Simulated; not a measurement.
# Sb4Ag4Mg4, a composed functional: a self-consistent calculation at fixed positions

Program: an electronic-structure code (development build), plane waves with its own PAW datasets. The cell is a slab in vacuum. It was generated, and needn't be a real material.

## Input

Lengths are in Å, energies in eV and positions fractional. Keys for the starting density, mixing and convergence are left out.

```yaml
crystal:
  lattice:
    - [6.994025, 0.0, 0.0]
    - [-0.016041, -4.515347, 0.0]
    - [0.0, 0.0, 18.461468]
  atoms:
    - { symbol: Sb, position: [0.709932, 0.320227, 0.188797] }
    - { symbol: Sb, position: [0.733947, 0.317597, 0.431016] }
    - { symbol: Sb, position: [0.280496, 0.730509, 0.064235] }
    - { symbol: Sb, position: [0.269915, 0.793717, 0.311315] }
    - { symbol: Ag, position: [0.996618, 0.252202, 0.051665] }
    - { symbol: Ag, position: [0.019795, 0.294512, 0.298297] }
    - { symbol: Ag, position: [0.006382, 0.822732, 0.183232] }
    - { symbol: Ag, position: [0.977495, 0.869778, 0.420031] }
    - { symbol: Mg, position: [0.298657, 0.290462, 0.183306] }
    - { symbol: Mg, position: [0.305446, 0.317487, 0.42304] }
    - { symbol: Mg, position: [0.666302, 0.734586, 0.064332] }
    - { symbol: Mg, position: [0.653693, 0.845025, 0.306463] }
kpoints:
  mp_grid: { grid: [3, 4, 1], shift: [0.0, 0.5, 0.0] }
magnetization:
  spin_polarized: false
scf:
  occupations: { method: fermi_dirac }
  lower_state_search: "off"
hamiltonian:
  pseudopotentials: { kind: paw }
  xc: { exchange: r2scan, correlation: pbe }
basis:
  ecutwfc: 500
```

## Result

- Free energy: -64113.8404 eV per cell, -5342.8200 eV per atom (its zero depends on the PAW datasets)
- Energy extrapolated to zero smearing: -64113.8028 eV per cell
- Valence electrons: 176
- k-points at the start of the run: 6
- Spin: not polarised

Electrons near each atom are the smooth valence density's integral over a sphere (radii in Å: Sb 1.40, Ag 1.40, Mg 1.40). The spheres may overlap, only waves up to 11 Å⁻¹ are summed, and the values aren't ionic charges.

| Atom | Electrons |
|---|---|
| Sb 1 | 13.11 |
| Sb 2 | 13.07 |
| Sb 3 | 13.10 |
| Sb 4 | 13.20 |
| Ag 5 | 17.90 |
| Ag 6 | 18.06 |
| Ag 7 | 18.00 |
| Ag 8 | 18.04 |
| Mg 9 | 8.75 |
| Mg 10 | 8.64 |
| Mg 11 | 8.69 |
| Mg 12 | 8.74 |

Long-wave Fourier components of the smooth valence density, as the integral over the cell of the density times exp(-iG·r), in electrons:

| h k l | d, Å | Re | Im |
|---|---|---|---|
| 0 0 1 | 18.462 | 4.47 | -116 |
| 0 0 2 | 9.231 | -5.82 | 1.81 |
| 1 0 0 | 6.994 | 45.1 | -2.04 |
| 1 0 1 | 6.540 | -2.18 | -36.7 |
| 1 0 -1 | 6.540 | 3.82 | 21.8 |
| 0 0 3 | 6.154 | 8.23 | -39.8 |
| 1 0 2 | 5.575 | -1.90 | 6.32 |
| 1 0 -2 | 5.575 | 0.21 | 1.96 |
| 1 0 3 | 4.620 | 5.85 | -21.7 |
| 1 0 -3 | 4.620 | 0.64 | -3.54 |
| 0 0 4 | 4.615 | -3.60 | -0.71 |
| 0 1 0 | 4.515 | 3.49 | -4.08 |
| 0 1 1 | 4.386 | -7.16 | 2.19 |
| 0 1 -1 | 4.386 | -4.22 | 9.32 |

This state isn't known to be the ground state.
